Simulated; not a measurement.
# Pu2O4, PBE: a self-consistent calculation at fixed positions

Program: an electronic-structure code (development build), plane waves with its own PAW datasets. The cell is a known structure type with other elements put in, at an estimated volume. It was generated, and needn't be a real material.

## Input

Lengths are in Å, energies in eV and positions fractional. Keys for the starting density, mixing and convergence are left out.

```yaml
crystal:
  lattice:
    - [2.75059138, 2.75059138, 0.0]
    - [-2.75059138, 2.75059138, 0.0]
    - [0.0, 0.0, 5.50118275]
  atoms:
    - { symbol: Pu, position: [0.0, 0.0, 0.0], spin: 4.0 }
    - { symbol: Pu, position: [0.5, 0.5, 0.5], spin: -4.0 }
    - { symbol: O, position: [0.5, 0.0, 0.25] }
    - { symbol: O, position: [0.0, 0.5, 0.75] }
    - { symbol: O, position: [0.5, 0.0, 0.75] }
    - { symbol: O, position: [0.0, 0.5, 0.25] }
kpoints:
  mp_grid: { grid: [5, 5, 3], shift: [0.0, 0.0, 0.5] }
magnetization:
  spin_polarized: true
scf:
  occupations: { method: fermi_dirac }
hamiltonian:
  pseudopotentials: { kind: paw }
  xc: pbe
basis:
  ecutwfc: 420
```

## Result

- Free energy: -32422.2317 eV per cell, -5403.7053 eV per atom (its zero depends on the PAW datasets)
- Energy extrapolated to zero smearing: -32422.1175 eV per cell
- Valence electrons: 56
- k-points at the start of the run: 12
- Spin: collinear
- Total spin moment of the cell: about -8.0 μB

Electrons near each atom are the smooth valence density's integral over a sphere (radii in Å: Pu 1.40, O 0.95). The spheres may overlap, only waves up to 11 Å⁻¹ are summed, and the values aren't ionic charges. The spin moments are the program's own, from other spheres that don't overlap.

| Atom | Electrons | Spin moment, μB |
|---|---|---|
| Pu 1 | 13.21 | -3.83 |
| Pu 2 | 13.21 | -3.83 |
| O 3 | 5.66 | 0.14 |
| O 4 | 5.66 | 0.14 |
| O 5 | 5.66 | 0.14 |
| O 6 | 5.66 | 0.14 |

Long-wave Fourier components of the smooth valence density, as the integral over the cell of the density times exp(-iG·r), in electrons:

| h k l | d, Å | Re | Im |
|---|---|---|---|
| 0 1 1 | 3.176 | 15.9 | 0.00 |
| 0 1 -1 | 3.176 | 15.9 | 0.00 |
| 1 0 1 | 3.176 | 15.9 | 0.00 |
| 1 0 -1 | 3.176 | 15.9 | 0.00 |
| 1 1 0 | 2.751 | -3.92 | 0.00 |
| 1 -1 0 | 2.751 | -3.92 | 0.00 |
| 0 0 2 | 2.751 | -3.92 | 0.00 |
| 0 2 0 | 1.945 | 18.0 | 0.00 |
| 2 0 0 | 1.945 | 18.0 | 0.00 |
| 1 1 2 | 1.945 | 18.0 | 0.00 |
| 1 1 -2 | 1.945 | 18.0 | 0.00 |
| 1 -1 2 | 1.945 | 18.0 | 0.00 |
| 1 -1 -2 | 1.945 | 18.0 | 0.00 |
| 1 2 1 | 1.659 | 3.67 | 0.00 |

This state isn't known to be the ground state. An open f shell has many self-consistent states, and a run often ends in a higher one.
